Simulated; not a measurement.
# S2InI, r2SCAN with spin-orbit coupling: a self-consistent calculation at fixed positions

Program: an electronic-structure code (development build), plane waves with its own PAW datasets. The cell is a known structure type with other elements put in, then strained and with its atoms displaced. It was generated, and needn't be a real material.

## Input

Lengths are in Å, energies in eV and positions fractional. Keys for the starting density, mixing and convergence are left out.

```yaml
crystal:
  lattice:
    - [-0.10978, 3.757067, 3.602006]
    - [3.495725, 0.045713, 3.446514]
    - [3.587014, 3.692863, -0.045576]
  atoms:
    - { symbol: S, position: [0.231583, 0.261265, 0.248526] }
    - { symbol: S, position: [0.735968, 0.750777, 0.740151] }
    - { symbol: In, position: [0.987135, 0.99727, 0.016091] }
    - { symbol: I, position: [0.491733, 0.515273, 0.489612] }
kpoints:
  mp_grid: { grid: [4, 5, 4], shift: [0.0, 0.5, 0.0] }
magnetization:
  noncollinear: true
  spin_orbit: true
scf:
  occupations: { method: fermi_dirac, width: 0.0105 }
hamiltonian:
  pseudopotentials: { kind: paw_fr }
  xc: r2scan
basis:
  ecutwfc: 500
```

## Result

- Free energy: -14927.3664 eV per cell, -3731.8416 eV per atom (its zero depends on the PAW datasets)
- Energy extrapolated to zero smearing: -14927.3658 eV per cell
- Valence electrons: 42
- k-points at the start of the run: 42
- Spin: spinor wavefunctions, with every site's spin moment under 0.01 μB

Electrons near each atom are the smooth valence density's integral over a sphere (radii in Å: S 1.32, In 1.40, I 1.40). The spheres may overlap, only waves up to 11 Å⁻¹ are summed, and the values aren't ionic charges.

| Atom | Electrons |
|---|---|
| S 1 | 5.05 |
| S 2 | 5.04 |
| In 3 | 11.14 |
| I 4 | 14.91 |

Long-wave Fourier components of the smooth valence density, as its integral over the cell times exp(-iG·r), in electrons:

| h k l | d, Å | Re | Im |
|---|---|---|---|
| 1 0 0 | 4.301 | -3.12 | 0.11 |
| 0 0 1 | 4.202 | -3.42 | -1.78 |
| 1 1 1 | 4.125 | -2.83 | -0.26 |
| 0 1 0 | 4.056 | -3.36 | 1.35 |
| 1 0 1 | 3.701 | 13.5 | 0.23 |
| 0 1 1 | 3.592 | 13.3 | -1.06 |
| 1 1 0 | 3.542 | 13.2 | -0.09 |
| 2 1 1 | 2.598 | 19.0 | 1.92 |
| 1 0 -1 | 2.596 | 18.9 | 1.32 |
| 1 -1 0 | 2.582 | 18.9 | 2.23 |
| 1 1 2 | 2.573 | 18.8 | 0.58 |
| 0 1 -1 | 2.521 | 18.2 | -0.88 |
| 1 2 1 | 2.454 | 17.7 | -0.33 |
| 2 0 1 | 2.250 | -1.81 | -0.92 |

This state isn't known to be the ground state.
